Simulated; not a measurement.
# Bi2TiNaF6, r2SCAN: a self-consistent calculation at fixed positions

Program: an electronic-structure code (development build), plane waves with its own PAW datasets. The cell is a known structure type with other elements put in, at an estimated volume. It was generated, and needn't be a real material.

## Input

Lengths are in Å, energies in eV and positions fractional. Keys for the starting density, mixing and convergence are left out.

```yaml
crystal:
  lattice:
    - [0.0, 4.10660288, 4.10660288]
    - [4.10660288, 0.0, 4.10660288]
    - [4.10660288, 4.10660288, 0.0]
  atoms:
    - { symbol: Bi, position: [0.25, 0.25, 0.25] }
    - { symbol: Bi, position: [0.75, 0.75, 0.75] }
    - { symbol: Ti, position: [0.0, 0.0, 0.0] }
    - { symbol: Na, position: [0.5, 0.5, 0.5] }
    - { symbol: F, position: [0.765, 0.235, 0.235] }
    - { symbol: F, position: [0.235, 0.765, 0.235] }
    - { symbol: F, position: [0.235, 0.765, 0.765] }
    - { symbol: F, position: [0.765, 0.235, 0.765] }
    - { symbol: F, position: [0.235, 0.235, 0.765] }
    - { symbol: F, position: [0.765, 0.765, 0.235] }
kpoints:
  mp_grid: { grid: [4, 4, 4], shift: [0.0, 0.0, 0.0] }
magnetization:
  spin_polarized: false
scf:
  occupations: { method: fermi_dirac }
  lower_state_search: "off"
hamiltonian:
  pseudopotentials: { kind: paw }
  xc: r2scan
basis:
  ecutwfc: 500
```

## Result

- Free energy: -33677.8996 eV per cell, -3367.7900 eV per atom (its zero depends on the PAW datasets)
- Energy extrapolated to zero smearing: -33677.7823 eV per cell
- Valence electrons: 93
- k-points at the start of the run: 8
- Spin: not polarised

Electrons near each atom are the smooth valence density's integral over a sphere (radii in Å: Bi 1.40, Ti 1.40, Na 1.40, F 0.96). The spheres may overlap, only waves up to 11 Å⁻¹ are summed, and the values aren't ionic charges.

| Atom | Electrons |
|---|---|
| Bi 1 | 12.62 |
| Bi 2 | 12.62 |
| Ti 3 | 11.92 |
| Na 4 | 8.68 |
| F 5 | 6.75 |
| F 6 | 6.75 |
| F 7 | 6.75 |
| F 8 | 6.75 |
| F 9 | 6.75 |
| F 10 | 6.75 |

Long-wave Fourier components of the smooth valence density, as its integral over the cell times exp(-iG·r), in electrons:

| h k l | d, Å | Re | Im |
|---|---|---|---|
| 0 0 1 | 4.742 | 5.15 | 0.00 |
| 0 1 0 | 4.742 | 5.15 | 0.00 |
| 1 0 0 | 4.742 | 5.15 | 0.00 |
| 1 1 1 | 4.742 | 5.15 | 0.00 |
| 0 1 1 | 4.107 | 8.19 | 0.00 |
| 1 0 1 | 4.107 | 8.19 | 0.00 |
| 1 1 0 | 4.107 | 8.19 | 0.00 |
| 1 2 1 | 2.904 | 18.3 | 0.00 |
| 2 1 1 | 2.904 | 18.3 | 0.00 |
| 0 1 -1 | 2.904 | 18.3 | 0.00 |
| 1 0 -1 | 2.904 | 18.3 | 0.00 |
| 1 1 2 | 2.904 | 18.3 | 0.00 |
| 1 -1 0 | 2.904 | 18.3 | 0.00 |
| 0 1 2 | 2.476 | -0.90 | 0.00 |

This state isn't known to be the ground state.
